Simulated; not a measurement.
# S8Os4, a composed functional: a self-consistent calculation at fixed positions

Program: an electronic-structure code (development build), plane waves with its own PAW datasets. The cell is a known structure type with other elements put in, at an estimated volume. It was generated, and needn't be a real material.

## Input

Lengths are in Å, energies in eV and positions fractional. Keys for the starting density, mixing and convergence are left out.

```yaml
crystal:
  lattice:
    - [5.672987, 0.0, 0.0]
    - [0.0, 5.672987, 0.0]
    - [0.0, 0.0, 5.672987]
  atoms:
    - { symbol: S, position: [0.3729, 0.3729, 0.3729] }
    - { symbol: S, position: [0.1271, 0.6271, 0.8729] }
    - { symbol: S, position: [0.8729, 0.1271, 0.6271] }
    - { symbol: S, position: [0.6271, 0.8729, 0.1271] }
    - { symbol: S, position: [0.6271, 0.6271, 0.6271] }
    - { symbol: S, position: [0.8729, 0.3729, 0.1271] }
    - { symbol: S, position: [0.1271, 0.8729, 0.3729] }
    - { symbol: S, position: [0.3729, 0.1271, 0.8729] }
    - { symbol: Os, position: [0.0, 0.0, 0.0] }
    - { symbol: Os, position: [0.5, 0.0, 0.5] }
    - { symbol: Os, position: [0.5, 0.5, 0.0] }
    - { symbol: Os, position: [0.0, 0.5, 0.5] }
kpoints:
  mp_grid: { grid: [3, 3, 3], shift: [0.5, 0.5, 0.5] }
magnetization:
  spin_polarized: false
scf:
  occupations: { method: fermi_dirac }
  lower_state_search: "off"
hamiltonian:
  pseudopotentials: { kind: paw }
  xc:
    exchange: { pbe: { weight: 1.0, kappa: 0.892, mu: 0.2402 } }
    correlation: lda
basis:
  ecutwfc: 420
```

## Result

- Free energy: -53416.2502 eV per cell, -4451.3542 eV per atom (its zero depends on the PAW datasets)
- Energy extrapolated to zero smearing: -53416.2192 eV per cell
- Valence electrons: 112
- k-points at the start of the run: 4
- Spin: not polarised

Electrons near each atom are the smooth valence density's integral over a sphere (radii in Å: S 1.32, Os 1.40). The spheres may overlap, only waves up to 11 Å⁻¹ are summed, and the values aren't ionic charges.

| Atom | Electrons |
|---|---|
| S 1 | 5.67 |
| S 2 | 5.67 |
| S 3 | 5.67 |
| S 4 | 5.67 |
| S 5 | 5.67 |
| S 6 | 5.67 |
| S 7 | 5.67 |
| S 8 | 5.67 |
| Os 9 | 15.26 |
| Os 10 | 15.26 |
| Os 11 | 15.26 |
| Os 12 | 15.26 |

Long-wave Fourier components of the smooth valence density, as its integral over the cell times exp(-iG·r), in electrons:

| h k l | d, Å | Re | Im |
|---|---|---|---|
| 1 1 1 | 3.275 | 31.6 | 0.00 |
| 1 1 -1 | 3.275 | 31.6 | 0.00 |
| 1 -1 1 | 3.275 | 31.6 | 0.00 |
| 1 -1 -1 | 3.275 | 31.6 | 0.00 |
| 0 0 2 | 2.837 | 33.9 | 0.00 |
| 0 2 0 | 2.837 | 33.9 | 0.00 |
| 2 0 0 | 2.837 | 33.9 | 0.00 |
| 0 2 1 | 2.537 | 10.6 | 0.00 |
| 0 2 -1 | 2.537 | -10.6 | 0.00 |
| 1 0 2 | 2.537 | 10.6 | 0.00 |
| 1 0 -2 | 2.537 | -10.6 | 0.00 |
| 2 1 0 | 2.537 | 10.6 | 0.00 |
| 2 -1 0 | 2.537 | -10.6 | 0.00 |
| 1 1 2 | 2.316 | -5.93 | 0.00 |

This state isn't known to be the ground state.
